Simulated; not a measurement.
# SnCePd2, PBEsol: a self-consistent calculation at fixed positions

Program: an electronic-structure code (development build), plane waves with its own PAW datasets. The cell is a known structure type with other elements put in, then strained and with its atoms displaced. It was generated, and needn't be a real material.

## Input

Lengths are in Å, energies in eV and positions fractional. Keys for the starting density, mixing and convergence are left out.

```yaml
crystal:
  lattice:
    - [-0.194708, 3.269887, 3.612429]
    - [3.370658, -0.083577, 3.501297]
    - [3.315742, 3.10384, -0.028661]
  atoms:
    - { symbol: Sn, position: [0.951405, 0.045484, 0.081933] }
    - { symbol: Ce, position: [0.569812, 0.465426, 0.4833] }
    - { symbol: Pd, position: [0.233714, 0.272058, 0.290319] }
    - { symbol: Pd, position: [0.788525, 0.708275, 0.788075] }
kpoints:
  mp_grid: { grid: [5, 5, 5], shift: [0.5, 0.5, 0.5] }
magnetization:
  spin_polarized: false
scf:
  occupations: { method: fermi_dirac }
  lower_state_search: "off"
hamiltonian:
  pseudopotentials: { kind: paw }
  xc: pbesol
basis:
  ecutwfc: 420
```

## Result

- Free energy: -26249.8077 eV per cell, -6562.4519 eV per atom (its zero depends on the PAW datasets)
- Energy extrapolated to zero smearing: -26249.7204 eV per cell
- Valence electrons: 62
- k-points at the start of the run: 63
- Spin: not polarised

Electrons near each atom are the smooth valence density's integral over a sphere (radii in Å: Sn 1.40, Ce 1.40, Pd 1.40). The spheres may overlap, only waves up to 11 Å⁻¹ are summed, and the values aren't ionic charges.

| Atom | Electrons |
|---|---|
| Sn 1 | 12.44 |
| Ce 2 | 9.56 |
| Pd 3 | 17.36 |
| Pd 4 | 17.43 |

Long-wave Fourier components of the smooth valence density, as its integral over the cell times exp(-iG·r), in electrons:

| h k l | d, Å | Re | Im |
|---|---|---|---|
| 1 0 0 | 4.114 | 8.27 | 5.72 |
| 0 1 0 | 3.949 | -2.49 | -4.62 |
| 0 0 1 | 3.843 | 1.91 | -5.48 |
| 1 1 1 | 3.809 | 3.14 | -4.13 |
| 1 1 0 | 3.568 | -11.1 | -0.94 |
| 0 1 1 | 3.431 | -13.1 | -0.09 |
| 1 0 1 | 3.221 | -9.79 | 4.07 |
| 1 0 -1 | 2.522 | 26.6 | 6.82 |
| 1 -1 0 | 2.441 | 25.4 | -0.45 |
| 1 2 1 | 2.427 | 25.7 | -7.86 |
| 2 1 1 | 2.418 | 26.7 | -8.70 |
| 0 1 -1 | 2.365 | 26.2 | 7.26 |
| 1 1 2 | 2.266 | 20.9 | -13.5 |
| 2 1 0 | 2.177 | 1.53 | 3.34 |

This state isn't known to be the ground state.
